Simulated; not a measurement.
# Ir4Si5Er, a composed functional: a self-consistent calculation at fixed positions

Program: an electronic-structure code (development build), plane waves with its own PAW datasets. The system is an isolated atom, molecule or cluster in a periodic box.

## Input

Lengths are in Å, energies in eV and positions fractional. Keys for the starting density, mixing and convergence are left out.

```yaml
crystal:
  lattice:
    - [14.93376, 0.0, 0.0]
    - [0.0, 14.93376, 0.0]
    - [0.0, 0.0, 14.93376]
  atoms:
    - { symbol: Ir, position: [0.429666179, 0.366932305, 0.381101092] }
    - { symbol: Ir, position: [0.349503713, 0.5, 0.61931817] }
    - { symbol: Si, position: [0.370332516, 0.366932305, 0.535036968] }
    - { symbol: Ir, position: [0.429666179, 0.633067695, 0.381101092] }
    - { symbol: Si, position: [0.370332516, 0.633067695, 0.535036968] }
    - { symbol: Ir, position: [0.564855277, 0.5, 0.32011752] }
    - { symbol: Er, position: [0.5, 0.5, 0.5] }
    - { symbol: Si, position: [0.58568408, 0.366932305, 0.404398722] }
    - { symbol: Si, position: [0.62418894, 0.5, 0.6426158] }
    - { symbol: Si, position: [0.58568408, 0.633067695, 0.404398722] }
kpoints:
  mp_grid: { grid: [1, 1, 1], shift: [0.0, 0.0, 0.0] }
magnetization:
  spin_polarized: false
scf:
  occupations: { method: fermi_dirac, width: 0.0643 }
  lower_state_search: "off"
hamiltonian:
  pseudopotentials: { kind: paw }
  xc:
    exchange: { pbe: { weight: 1.0, kappa: 0.71, mu: 0.1586 } }
    correlation: lda
basis:
  ecutwfc: 420
```

## Result

- Free energy: -62981.5759 eV per cell, -6298.1576 eV per atom (its zero depends on the PAW datasets)
- Energy extrapolated to zero smearing: -62981.3671 eV per cell
- Valence electrons: 110
- k-points at the start of the run: 1
- Spin: not polarised

Electrons near each atom are the smooth valence density's integral over a sphere (radii in Å: Ir 1.40, Si 1.40, Er 1.40). The spheres may overlap, only waves up to 11 Å⁻¹ are summed, and the values aren't ionic charges.

| Atom | Electrons |
|---|---|
| Ir 1 | 15.83 |
| Ir 2 | 15.85 |
| Si 3 | 3.17 |
| Ir 4 | 15.83 |
| Si 5 | 3.17 |
| Ir 6 | 15.88 |
| Er 7 | 20.26 |
| Si 8 | 3.29 |
| Si 9 | 2.65 |
| Si 10 | 3.29 |

Long-wave Fourier components of the smooth valence density, as its integral over the cell times exp(-iG·r), in electrons:

| h k l | d, Å | Re | Im |
|---|---|---|---|
| 0 0 1 | 14.934 | -81.1 | -26.0 |
| 0 1 0 | 14.934 | -90.9 | 0.00 |
| 1 0 0 | 14.934 | -90.9 | -20.0 |
| 0 1 1 | 10.560 | 66.7 | 17.3 |
| 0 1 -1 | 10.560 | 66.7 | -17.3 |
| 1 0 1 | 10.560 | 74.0 | 44.9 |
| 1 0 -1 | 10.560 | 60.8 | -9.79 |
| 1 1 0 | 10.560 | 75.1 | 14.5 |
| 1 -1 0 | 10.560 | 75.1 | 14.5 |
| 1 1 1 | 8.622 | -63.9 | -32.8 |
| 1 1 -1 | 8.622 | -47.1 | 6.32 |
| 1 -1 1 | 8.622 | -63.9 | -32.8 |
| 1 -1 -1 | 8.622 | -47.1 | 6.32 |
| 0 0 2 | 7.467 | 21.5 | 27.7 |

This state isn't known to be the ground state.
